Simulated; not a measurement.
# Au4In2Lu2, PBE: a self-consistent calculation at fixed positions

Program: an electronic-structure code (development build), plane waves with its own PAW datasets. The cell is strained, with displaced atoms. It was generated, and needn't be a real material.

## Input

Lengths are in Å, energies in eV and positions fractional. Keys for the starting density, mixing and convergence are left out.

```yaml
crystal:
  lattice:
    - [-3.145837, 6.725376, 3.534836]
    - [3.258098, 0.141443, 3.364211]
    - [3.279912, 3.369911, 0.11963]
  atoms:
    - { symbol: Au, position: [0.108222, 0.375201, 0.175495] }
    - { symbol: Au, position: [0.649227, 0.90262, 0.260007] }
    - { symbol: Au, position: [0.38107, 0.091273, 0.77739] }
    - { symbol: Au, position: [0.854102, 0.694114, 0.715267] }
    - { symbol: In, position: [0.033186, 0.01839, 0.971967] }
    - { symbol: In, position: [0.494408, 0.5227, 0.933286] }
    - { symbol: Lu, position: [0.277637, 0.798279, 0.494241] }
    - { symbol: Lu, position: [0.718979, 0.276971, 0.49453] }
kpoints:
  mp_grid: { grid: [3, 5, 5], shift: [0.5, 0.0, 0.5] }
magnetization:
  spin_polarized: false
scf:
  occupations: { method: fermi_dirac }
  lower_state_search: "off"
hamiltonian:
  pseudopotentials: { kind: paw }
  xc: pbe
basis:
  ecutwfc: 420
```

## Result

- Free energy: -93259.3838 eV per cell, -11657.4230 eV per atom (its zero depends on the PAW datasets)
- Energy extrapolated to zero smearing: -93259.3339 eV per cell
- Valence electrons: 152
- k-points at the start of the run: 38
- Spin: not polarised

Electrons near each atom are the smooth valence density's integral over a sphere (radii in Å: Au 1.40, In 1.40, Lu 1.40). The spheres may overlap, only waves up to 11 Å⁻¹ are summed, and the values aren't ionic charges.

| Atom | Electrons |
|---|---|
| Au 1 | 18.12 |
| Au 2 | 18.20 |
| Au 3 | 18.27 |
| Au 4 | 18.00 |
| In 5 | 11.73 |
| In 6 | 11.86 |
| Lu 7 | 23.20 |
| Lu 8 | 23.26 |

Long-wave Fourier components of the smooth valence density, as its integral over the cell times exp(-iG·r), in electrons:

| h k l | d, Å | Re | Im |
|---|---|---|---|
| 1 0 0 | 7.695 | -7.72 | 2.18 |
| 0 1 1 | 3.984 | -10.7 | -6.34 |
| 1 0 1 | 3.960 | 12.0 | -16.2 |
| 0 1 0 | 3.954 | 11.2 | 3.41 |
| 1 1 1 | 3.936 | -23.0 | 5.46 |
| 2 0 0 | 3.847 | -22.8 | -3.39 |
| 0 0 1 | 3.756 | -16.8 | 4.88 |
| 1 -1 0 | 3.722 | -17.1 | -6.10 |
| 1 1 0 | 3.342 | 0.84 | -7.09 |
| 2 0 1 | 3.326 | 3.74 | -2.38 |
| 1 -1 -1 | 3.240 | 2.10 | 3.56 |
| 2 1 1 | 3.165 | 4.90 | 1.78 |
| 1 0 -1 | 2.991 | 6.26 | -4.79 |
| 2 -1 0 | 2.959 | 12.8 | 10.6 |

This state isn't known to be the ground state.
